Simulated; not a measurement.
# Ti2La2Ge2, PBE: a self-consistent calculation at fixed positions

Program: an electronic-structure code (development build), plane waves with its own PAW datasets. The cell is a known structure type with other elements put in, at an estimated volume. It was generated, and needn't be a real material.

## Input

Lengths are in Å, energies in eV and positions fractional. Keys for the starting density, mixing and convergence are left out.

```yaml
crystal:
  lattice:
    - [4.211026, 0.0, 0.0]
    - [0.0, 4.211026, 0.0]
    - [0.0, 0.0, 8.051784]
  atoms:
    - { symbol: Ti, position: [0.75, 0.25, 0.0] }
    - { symbol: Ti, position: [0.25, 0.75, 0.0] }
    - { symbol: La, position: [0.25, 0.25, 0.65] }
    - { symbol: La, position: [0.75, 0.75, 0.35] }
    - { symbol: Ge, position: [0.25, 0.25, 0.222] }
    - { symbol: Ge, position: [0.75, 0.75, 0.778] }
kpoints:
  mp_grid: { grid: [4, 4, 3], shift: [0.0, 0.0, 0.0] }
magnetization:
  spin_polarized: false
scf:
  occupations: { method: fermi_dirac }
  lower_state_search: "off"
hamiltonian:
  pseudopotentials: { kind: paw }
  xc: pbe
basis:
  ecutwfc: 420
```

## Result

- Free energy: -26093.2731 eV per cell, -4348.8788 eV per atom (its zero depends on the PAW datasets)
- Energy extrapolated to zero smearing: -26093.1373 eV per cell
- Valence electrons: 74
- k-points at the start of the run: 12
- Spin: not polarised

Electrons near each atom are the smooth valence density's integral over a sphere (radii in Å: Ti 1.40, La 1.40, Ge 1.40). The spheres may overlap, only waves up to 11 Å⁻¹ are summed, and the values aren't ionic charges.

| Atom | Electrons |
|---|---|
| Ti 1 | 10.79 |
| Ti 2 | 10.79 |
| La 3 | 8.28 |
| La 4 | 8.28 |
| Ge 5 | 13.10 |
| Ge 6 | 13.10 |

Long-wave Fourier components of the smooth valence density, as its integral over the cell times exp(-iG·r), in electrons:

| h k l | d, Å | Re | Im |
|---|---|---|---|
| 0 0 1 | 8.052 | 15.8 | 0.00 |
| 0 0 2 | 4.026 | -7.26 | 0.00 |
| 0 1 1 | 3.732 | -12.5 | 0.00 |
| 0 1 -1 | 3.732 | 12.5 | 0.00 |
| 1 0 1 | 3.732 | -12.5 | 0.00 |
| 1 0 -1 | 3.732 | 12.5 | 0.00 |
| 1 1 0 | 2.978 | -12.8 | 0.00 |
| 1 -1 0 | 2.978 | 12.8 | 0.00 |
| 0 1 2 | 2.910 | -13.6 | 0.00 |
| 0 1 -2 | 2.910 | 13.6 | 0.00 |
| 1 0 2 | 2.910 | -13.6 | 0.00 |
| 1 0 -2 | 2.910 | 13.6 | 0.00 |
| 1 1 1 | 2.793 | 14.5 | 0.00 |
| 1 1 -1 | 2.793 | 14.5 | 0.00 |

This state isn't known to be the ground state.
